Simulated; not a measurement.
# Cs2Bi2O4, r2SCAN: a self-consistent calculation at fixed positions

Program: an electronic-structure code (development build), plane waves with its own PAW datasets. The cell is a known structure type with other elements put in, at an estimated volume. It was generated, and needn't be a real material.

## Input

Lengths are in Å, energies in eV and positions fractional. Keys for the starting density, mixing and convergence are left out.

```yaml
crystal:
  lattice:
    - [4.129306, 4.980466, 0.0]
    - [4.129306, -4.980466, 0.0]
    - [3.003579, 0.0, -4.825452]
  atoms:
    - { symbol: Cs, position: [0.64782, 0.35218, 0.75] }
    - { symbol: Cs, position: [0.35218, 0.64782, 0.25] }
    - { symbol: Bi, position: [0.08025, 0.91975, 0.75] }
    - { symbol: Bi, position: [0.91975, 0.08025, 0.25] }
    - { symbol: O, position: [0.7868, 0.8742, 0.7015] }
    - { symbol: O, position: [0.1258, 0.2132, 0.7985] }
    - { symbol: O, position: [0.2132, 0.1258, 0.2985] }
    - { symbol: O, position: [0.8742, 0.7868, 0.2015] }
kpoints:
  mp_grid: { grid: [3, 3, 4], shift: [0.5, 0.5, 0.0] }
magnetization:
  spin_polarized: false
scf:
  occupations: { method: fermi_dirac }
  lower_state_search: "off"
hamiltonian:
  pseudopotentials: { kind: paw }
  xc: r2scan
basis:
  ecutwfc: 500
```

## Result

- Free energy: -38468.9863 eV per cell, -4808.6233 eV per atom (its zero depends on the PAW datasets)
- Energy extrapolated to zero smearing: -38468.9863 eV per cell
- Valence electrons: 72
- k-points at the start of the run: 14
- Spin: not polarised

Electrons near each atom are the smooth valence density's integral over a sphere (radii in Å: Cs 1.40, Bi 1.40, O 0.95). The spheres may overlap, only waves up to 11 Å⁻¹ are summed, and the values aren't ionic charges.

| Atom | Electrons |
|---|---|
| Cs 1 | 6.69 |
| Cs 2 | 6.69 |
| Bi 3 | 13.18 |
| Bi 4 | 13.18 |
| O 5 | 5.74 |
| O 6 | 5.74 |
| O 7 | 5.74 |
| O 8 | 5.74 |

Long-wave Fourier components of the smooth valence density, as its integral over the cell times exp(-iG·r), in electrons:

| h k l | d, Å | Re | Im |
|---|---|---|---|
| 0 1 0 | 5.733 | 24.2 | 0.00 |
| 1 0 0 | 5.733 | 24.2 | 0.00 |
| 1 -1 0 | 4.981 | 27.8 | 0.00 |
| 0 1 1 | 4.872 | -0.61 | 0.00 |
| 1 0 1 | 4.872 | 0.61 | 0.00 |
| 1 1 0 | 3.506 | 15.3 | 0.00 |
| 1 -1 1 | 3.466 | 12.8 | 0.00 |
| 1 -1 -1 | 3.466 | -12.8 | 0.00 |
| 0 2 1 | 3.129 | -27.8 | 0.00 |
| 2 0 1 | 3.129 | 27.8 | 0.00 |
| 0 1 -1 | 3.092 | -0.68 | 0.00 |
| 1 0 -1 | 3.092 | 0.68 | 0.00 |
| 1 -2 0 | 3.001 | 12.0 | 0.00 |
| 2 -1 0 | 3.001 | 12.0 | 0.00 |

This state isn't known to be the ground state.
